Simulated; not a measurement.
# PbS, a composed functional: a self-consistent calculation at fixed positions

Program: an electronic-structure code (development build), plane waves with its own PAW datasets. The cell matches entry 9008694 of the Crystallography Open Database, at 1.009 times its volume per atom.

## Input

Lengths are in Å, energies in eV and positions fractional. Keys for the starting density, mixing and convergence are left out.

```yaml
crystal:
  lattice:
    - [0.0, 2.97717988, 2.97717988]
    - [2.97717988, 0.0, 2.97717988]
    - [2.97717988, 2.97717988, 0.0]
  atoms:
    - { symbol: Pb, position: [0.0, 0.0, 0.0] }
    - { symbol: S, position: [0.5, 0.5, 0.5] }
kpoints:
  mp_grid: { grid: [5, 5, 5], shift: [0.0, 0.0, 0.0] }
magnetization:
  spin_polarized: false
scf:
  occupations: { method: fermi_dirac }
  lower_state_search: "off"
hamiltonian:
  pseudopotentials: { kind: paw }
  xc: { exchange: { slater: 0.22, pbe: 0.78 }, correlation: pbe }
basis:
  ecutwfc: 420
```

## Result

- Free energy: -12710.4588 eV per cell, -6355.2294 eV per atom (its zero depends on the PAW datasets)
- Energy extrapolated to zero smearing: -12710.4586 eV per cell
- Valence electrons: 20
- k-points at the start of the run: 10
- Spin: not polarised

Electrons near each atom are the smooth valence density's integral over a sphere (radii in Å: Pb 1.40, S 1.32). The spheres may overlap, only waves up to 11 Å⁻¹ are summed, and the values aren't ionic charges.

| Atom | Electrons |
|---|---|
| Pb 1 | 11.85 |
| S 2 | 5.21 |

Long-wave Fourier components of the smooth valence density, as its integral over the cell times exp(-iG·r), in electrons:

| h k l | d, Å | Re | Im |
|---|---|---|---|
| 0 0 1 | 3.438 | 5.20 | 0.00 |
| 0 1 0 | 3.438 | 5.20 | 0.00 |
| 1 0 0 | 3.438 | 5.20 | 0.00 |
| 1 1 1 | 3.438 | 5.20 | 0.00 |
| 0 1 1 | 2.977 | 9.99 | 0.00 |
| 1 0 1 | 2.977 | 9.99 | 0.00 |
| 1 1 0 | 2.977 | 9.99 | 0.00 |
| 1 2 1 | 2.105 | 5.65 | 0.00 |
| 2 1 1 | 2.105 | 5.65 | 0.00 |
| 0 1 -1 | 2.105 | 5.65 | 0.00 |
| 1 0 -1 | 2.105 | 5.65 | 0.00 |
| 1 1 2 | 2.105 | 5.65 | 0.00 |
| 1 -1 0 | 2.105 | 5.65 | 0.00 |
| 0 1 2 | 1.795 | 3.11 | 0.00 |

This state isn't known to be the ground state.
